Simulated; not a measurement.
# Ni2Si2Np, PBE: a self-consistent calculation at fixed positions

Program: an electronic-structure code (development build), plane waves with its own PAW datasets. The cell matches entry 1538026 of the Crystallography Open Database, at 1.007 times its volume per atom.

## Input

Lengths are in Å, energies in eV and positions fractional. Keys for the starting density, mixing and convergence are left out.

```yaml
crystal:
  lattice:
    - [0.0, 3.94474, 0.0]
    - [3.94474, 0.0, 0.0]
    - [1.97237, 1.97237, -4.744715]
  atoms:
    - { symbol: Ni, position: [0.75, 0.25, 0.5] }
    - { symbol: Ni, position: [0.25, 0.75, 0.5] }
    - { symbol: Si, position: [0.375, 0.375, 0.25] }
    - { symbol: Si, position: [0.625, 0.625, 0.75] }
    - { symbol: Np, position: [0.0, 0.0, 0.0] }
kpoints:
  mp_grid: { grid: [5, 5, 4], shift: [0.0, 0.0, 0.5] }
magnetization:
  spin_polarized: false
scf:
  occupations: { method: fermi_dirac }
  lower_state_search: "off"
hamiltonian:
  pseudopotentials: { kind: paw }
  xc: pbe
basis:
  ecutwfc: 420
```

## Result

- Free energy: -27517.9101 eV per cell, -5503.5820 eV per atom (its zero depends on the PAW datasets)
- Energy extrapolated to zero smearing: -27517.6917 eV per cell
- Valence electrons: 59
- k-points at the start of the run: 30
- Spin: not polarised

Electrons near each atom are the smooth valence density's integral over a sphere (radii in Å: Ni 1.38, Si 1.40, Np 1.40). The spheres may overlap, only waves up to 11 Å⁻¹ are summed, and the values aren't ionic charges.

| Atom | Electrons |
|---|---|
| Ni 1 | 18.09 |
| Ni 2 | 18.09 |
| Si 3 | 3.85 |
| Si 4 | 3.85 |
| Np 5 | 12.05 |

Long-wave Fourier components of the smooth valence density, as the integral over the cell of the density times exp(-iG·r), in electrons:

| h k l | d, Å | Re | Im |
|---|---|---|---|
| 0 0 1 | 4.745 | -21.5 | 0.00 |
| 0 1 0 | 3.643 | 5.81 | 0.00 |
| 0 1 1 | 3.643 | 5.81 | 0.00 |
| 1 0 0 | 3.643 | 5.81 | 0.00 |
| 1 0 1 | 3.643 | 5.81 | 0.00 |
| 1 1 1 | 2.789 | -18.9 | 0.00 |
| 1 -1 0 | 2.789 | -18.9 | 0.00 |
| 0 1 2 | 2.468 | 5.33 | 0.00 |
| 0 1 -1 | 2.468 | 5.33 | 0.00 |
| 1 0 2 | 2.468 | 5.33 | 0.00 |
| 1 0 -1 | 2.468 | 5.33 | 0.00 |
| 1 1 0 | 2.405 | 28.4 | 0.00 |
| 1 1 2 | 2.405 | 28.4 | 0.00 |
| 1 -1 1 | 2.405 | 28.4 | 0.00 |

This state isn't known to be the ground state. Spin polarisation was switched off, and a magnetic state may lie much lower.
